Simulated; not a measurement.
# W3In, PBE with spin-orbit coupling: a self-consistent calculation at fixed positions

Program: an electronic-structure code (development build), plane waves with its own PAW datasets. The cell is a known structure type with other elements put in, at an estimated volume. It was generated, and needn't be a real material.

## Input

Lengths are in Å, energies in eV and positions fractional. Keys for the starting density, mixing and convergence are left out.

```yaml
crystal:
  lattice:
    - [4.350906, 0.0, 0.0]
    - [0.0, 4.350906, 0.0]
    - [0.0, 0.0, 4.350906]
  atoms:
    - { symbol: W, position: [0.0, 0.5, 0.5] }
    - { symbol: W, position: [0.5, 0.0, 0.5] }
    - { symbol: W, position: [0.5, 0.5, 0.0] }
    - { symbol: In, position: [0.0, 0.0, 0.0] }
kpoints:
  mp_grid: { grid: [4, 4, 4], shift: [0.5, 0.5, 0.5] }
magnetization:
  noncollinear: true
  spin_orbit: true
scf:
  occupations: { method: fermi_dirac, width: 0.0278 }
hamiltonian:
  pseudopotentials: { kind: paw_fr }
  xc: pbe
basis:
  ecutwfc: 420
```

## Result

- Free energy: -36824.4194 eV per cell, -9206.1049 eV per atom (its zero depends on the PAW datasets)
- Energy extrapolated to zero smearing: -36824.4069 eV per cell
- Valence electrons: 55
- k-points at the start of the run: 4
- Spin: spinor wavefunctions, with every site's spin moment under 0.01 μB

Electrons near each atom are the smooth valence density's integral over a sphere (radii in Å: W 1.40, In 1.40). The spheres may overlap, only waves up to 11 Å⁻¹ are summed, and the values aren't ionic charges.

| Atom | Electrons |
|---|---|
| W 1 | 12.06 |
| W 2 | 12.06 |
| W 3 | 12.06 |
| In 4 | 11.59 |

Long-wave Fourier components of the smooth valence density, as its integral over the cell times exp(-iG·r), in electrons:

| h k l | d, Å | Re | Im |
|---|---|---|---|
| 0 0 1 | 4.351 | -0.32 | 0.00 |
| 0 1 0 | 4.351 | -0.32 | 0.00 |
| 1 0 0 | 4.351 | -0.32 | 0.00 |
| 0 1 1 | 3.077 | 0.28 | 0.00 |
| 0 1 -1 | 3.077 | 0.28 | 0.00 |
| 1 0 1 | 3.077 | 0.28 | 0.00 |
| 1 0 -1 | 3.077 | 0.28 | 0.00 |
| 1 1 0 | 3.077 | 0.28 | 0.00 |
| 1 -1 0 | 3.077 | 0.28 | 0.00 |
| 1 1 1 | 2.512 | 23.5 | 0.00 |
| 1 1 -1 | 2.512 | 23.5 | 0.00 |
| 1 -1 1 | 2.512 | 23.5 | 0.00 |
| 1 -1 -1 | 2.512 | 23.5 | 0.00 |
| 0 0 2 | 2.175 | 18.8 | 0.00 |

This state isn't known to be the ground state.
